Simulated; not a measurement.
# CeSi2Cr2C, r2SCAN: a self-consistent calculation at fixed positions

Program: an electronic-structure code (development build), plane waves with its own PAW datasets. The cell is strained, with displaced atoms. It was generated, and needn't be a real material.

## Input

Lengths are in Å, energies in eV and positions fractional. Keys for the starting density, mixing and convergence are left out.

```yaml
crystal:
  lattice:
    - [4.055422, 0.020543, 0.019219]
    - [0.020543, 3.987173, -0.041262]
    - [0.025315, -0.054348, 5.323704]
  atoms:
    - { symbol: Ce, position: [0.011324, 0.988215, 0.991985] }
    - { symbol: Si, position: [0.489096, 0.504343, 0.22915] }
    - { symbol: Si, position: [0.502253, 0.486988, 0.787421] }
    - { symbol: Cr, position: [0.998504, 0.489262, 0.511817] }
    - { symbol: Cr, position: [0.503905, 0.992143, 0.499732] }
    - { symbol: C, position: [0.000439, 0.980974, 0.493374] }
kpoints:
  mp_grid: { grid: [5, 5, 4], shift: [0.5, 0.5, 0.5] }
magnetization:
  spin_polarized: false
scf:
  occupations: { method: fermi_dirac, width: 0.0544 }
  lower_state_search: standard
hamiltonian:
  pseudopotentials: { kind: paw }
  xc: r2scan
basis:
  ecutwfc: 500
```

## Result

- Free energy: -14887.1968 eV per cell, -2481.1995 eV per atom (its zero depends on the PAW datasets)
- Energy extrapolated to zero smearing: -14887.1673 eV per cell
- Valence electrons: 52
- k-points at the start of the run: 50
- Spin: not polarised

Electrons near each atom are the smooth valence density's integral over a sphere (radii in Å: Ce 1.40, Si 1.40, Cr 1.40, C 1.06). The spheres may overlap, only waves up to 11 Å⁻¹ are summed, and the values aren't ionic charges.

| Atom | Electrons |
|---|---|
| Ce 1 | 9.38 |
| Si 2 | 3.69 |
| Si 3 | 3.70 |
| Cr 4 | 13.98 |
| Cr 5 | 13.95 |
| C 6 | 3.91 |

Long-wave Fourier components of the smooth valence density, as its integral over the cell times exp(-iG·r), in electrons:

| h k l | d, Å | Re | Im |
|---|---|---|---|
| 0 0 1 | 5.323 | -18.1 | 1.14 |
| 1 0 0 | 4.055 | 5.78 | -0.24 |
| 0 1 0 | 3.986 | 5.72 | 0.55 |
| 1 0 1 | 3.241 | 2.03 | 0.23 |
| 0 1 -1 | 3.223 | 1.87 | 0.81 |
| 1 0 -1 | 3.211 | 2.18 | -1.64 |
| 0 1 1 | 3.160 | 2.14 | -0.35 |
| 1 1 0 | 2.858 | -9.96 | -0.54 |
| 1 -1 0 | 2.828 | -10.0 | 0.34 |
| 0 0 2 | 2.661 | 21.3 | -0.56 |
| 1 1 -1 | 2.526 | 17.8 | 1.15 |
| 1 -1 1 | 2.520 | 17.9 | -1.83 |
| 1 1 1 | 2.509 | 17.8 | 0.10 |
| 1 -1 -1 | 2.476 | 17.3 | -0.75 |

This state isn't known to be the ground state.
